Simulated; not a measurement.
# Sc2Si2Sm2, PBE: a self-consistent calculation at fixed positions

Program: an electronic-structure code (development build), plane waves with its own PAW datasets. The cell matches entry 1536911 of the Crystallography Open Database, at 1.043 times its volume per atom.

## Input

Lengths are in Å, energies in eV and positions fractional. Keys for the starting density, mixing and convergence are left out.

```yaml
crystal:
  lattice:
    - [0.0, 4.315295, 0.0]
    - [4.315295, 0.0, 0.0]
    - [2.157648, 2.157648, -7.890246]
  atoms:
    - { symbol: Sc, position: [0.5, 0.0, 0.0] }
    - { symbol: Sc, position: [0.0, 0.5, 0.0] }
    - { symbol: Si, position: [0.12, 0.12, 0.76] }
    - { symbol: Si, position: [0.88, 0.88, 0.24] }
    - { symbol: Sm, position: [0.3249, 0.3249, 0.3502] }
    - { symbol: Sm, position: [0.6751, 0.6751, 0.6498] }
kpoints:
  mp_grid: { grid: [4, 4, 3], shift: [0.0, 0.0, 0.5] }
magnetization:
  spin_polarized: false
scf:
  occupations: { method: fermi_dirac }
  lower_state_search: "off"
hamiltonian:
  pseudopotentials: { kind: paw }
  xc: pbe
basis:
  ecutwfc: 420
```

## Result

- Free energy: -22026.8775 eV per cell, -3671.1463 eV per atom (its zero depends on the PAW datasets)
- Energy extrapolated to zero smearing: -22026.0068 eV per cell
- Valence electrons: 62
- k-points at the start of the run: 17
- Spin: not polarised

Electrons near each atom are the smooth valence density's integral over a sphere (radii in Å: Sc 1.40, Si 1.40, Sm 1.40). The spheres may overlap, only waves up to 11 Å⁻¹ are summed, and the values aren't ionic charges.

| Atom | Electrons |
|---|---|
| Sc 1 | 9.57 |
| Sc 2 | 9.57 |
| Si 3 | 3.29 |
| Si 4 | 3.29 |
| Sm 5 | 13.65 |
| Sm 6 | 13.65 |

Long-wave Fourier components of the smooth valence density, as its integral over the cell times exp(-iG·r), in electrons:

| h k l | d, Å | Re | Im |
|---|---|---|---|
| 0 0 1 | 7.890 | 3.51 | 0.00 |
| 0 1 1 | 4.162 | -7.03 | 0.00 |
| 1 0 1 | 4.162 | -7.03 | 0.00 |
| 0 1 0 | 4.162 | -7.03 | 0.00 |
| 1 0 0 | 4.162 | -7.03 | 0.00 |
| 0 0 2 | 3.945 | 4.66 | 0.00 |
| 0 1 2 | 3.336 | 16.9 | 0.00 |
| 0 1 -1 | 3.336 | 16.9 | 0.00 |
| 1 0 2 | 3.336 | 16.9 | 0.00 |
| 1 0 -1 | 3.336 | 16.9 | 0.00 |
| 1 -1 0 | 3.051 | 7.19 | 0.00 |
| 1 1 1 | 3.051 | 7.19 | 0.00 |
| 1 1 0 | 2.846 | -21.5 | 0.00 |
| 1 1 2 | 2.846 | -21.5 | 0.00 |

This state isn't known to be the ground state.
